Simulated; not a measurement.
# Sr2O6NH3, a composed functional: a self-consistent calculation at fixed positions

Program: an electronic-structure code (development build), plane waves with its own PAW datasets. The cell is a known structure type with other elements put in, at an estimated volume. It was generated, and needn't be a real material.

## Input

Lengths are in Å, energies in eV and positions fractional. Keys for the starting density, mixing and convergence are left out.

```yaml
crystal:
  lattice:
    - [3.327936, 5.764154, 0.0]
    - [-3.327936, 5.764154, 0.0]
    - [0.0, 0.0, 3.664589]
  atoms:
    - { symbol: Sr, position: [0.3333, 0.3334, 0.0] }
    - { symbol: Sr, position: [0.6667, 0.6666, 0.0] }
    - { symbol: O, position: [0.1796, 0.0, 0.0] }
    - { symbol: O, position: [0.0, 0.8204, 0.0] }
    - { symbol: O, position: [0.8204, 0.1796, 0.0] }
    - { symbol: "N", position: [0.0, 0.0, 0.0] }
    - { symbol: O, position: [0.4486, 0.5514, 0.5] }
    - { symbol: O, position: [0.5514, 0.0, 0.5] }
    - { symbol: O, position: [0.0, 0.4486, 0.5] }
    - { symbol: H, position: [0.308161, 0.691839, 0.5] }
    - { symbol: H, position: [0.691839, 0.0, 0.5] }
    - { symbol: H, position: [0.0, 0.308161, 0.5] }
kpoints:
  mp_grid: { grid: [3, 3, 5], shift: [0.0, 0.0, 0.5] }
magnetization:
  spin_polarized: false
scf:
  occupations: { method: gaussian, width: 0.0413 }
  lower_state_search: "off"
hamiltonian:
  pseudopotentials: { kind: paw }
  xc:
    exchange: { pbe: { weight: 1.0, kappa: 1.276, mu: 0.1944 } }
    correlation: pbe
basis:
  ecutwfc: 420
```

## Result

- Free energy: -10900.2633 eV per cell, -908.3553 eV per atom (its zero depends on the PAW datasets)
- Energy extrapolated to zero smearing: -10900.2633 eV per cell
- Valence electrons: 64
- k-points at the start of the run: 12
- Spin: not polarised

Electrons near each atom are the smooth valence density's integral over a sphere (radii in Å: Sr 1.40, O 0.95, N 1.02, H 0.66). The spheres may overlap, only waves up to 11 Å⁻¹ are summed, and the values aren't ionic charges.

| Atom | Electrons |
|---|---|
| Sr 1 | 8.01 |
| Sr 2 | 8.01 |
| O 3 | 6.15 |
| O 4 | 6.15 |
| O 5 | 6.15 |
| N 6 | 7.45 |
| O 7 | 5.86 |
| O 8 | 5.86 |
| O 9 | 5.86 |
| H 10 | 1.16 |
| H 11 | 1.16 |
| H 12 | 1.16 |

Long-wave Fourier components of the smooth valence density, as its integral over the cell times exp(-iG·r), in electrons:

| h k l | d, Å | Re | Im |
|---|---|---|---|
| 0 1 0 | 5.764 | 1.82 | 0.00 |
| 1 1 0 | 5.764 | 1.83 | 0.00 |
| 1 0 0 | 5.764 | 1.83 | 0.00 |
| 0 0 1 | 3.665 | 12.5 | 0.00 |
| 1 2 0 | 3.328 | 8.38 | 2.66 |
| 1 -1 0 | 3.328 | 8.38 | 2.66 |
| 2 1 0 | 3.328 | 8.38 | -2.66 |
| 0 1 1 | 3.092 | 10.7 | 0.00 |
| 0 1 -1 | 3.092 | 10.7 | 0.00 |
| 1 0 1 | 3.092 | 10.7 | 0.00 |
| 1 0 -1 | 3.092 | 10.7 | 0.00 |
| 1 1 1 | 3.092 | 10.7 | 0.00 |
| 1 1 -1 | 3.092 | 10.7 | 0.00 |
| 0 2 0 | 2.882 | 8.42 | 0.00 |

This state isn't known to be the ground state.
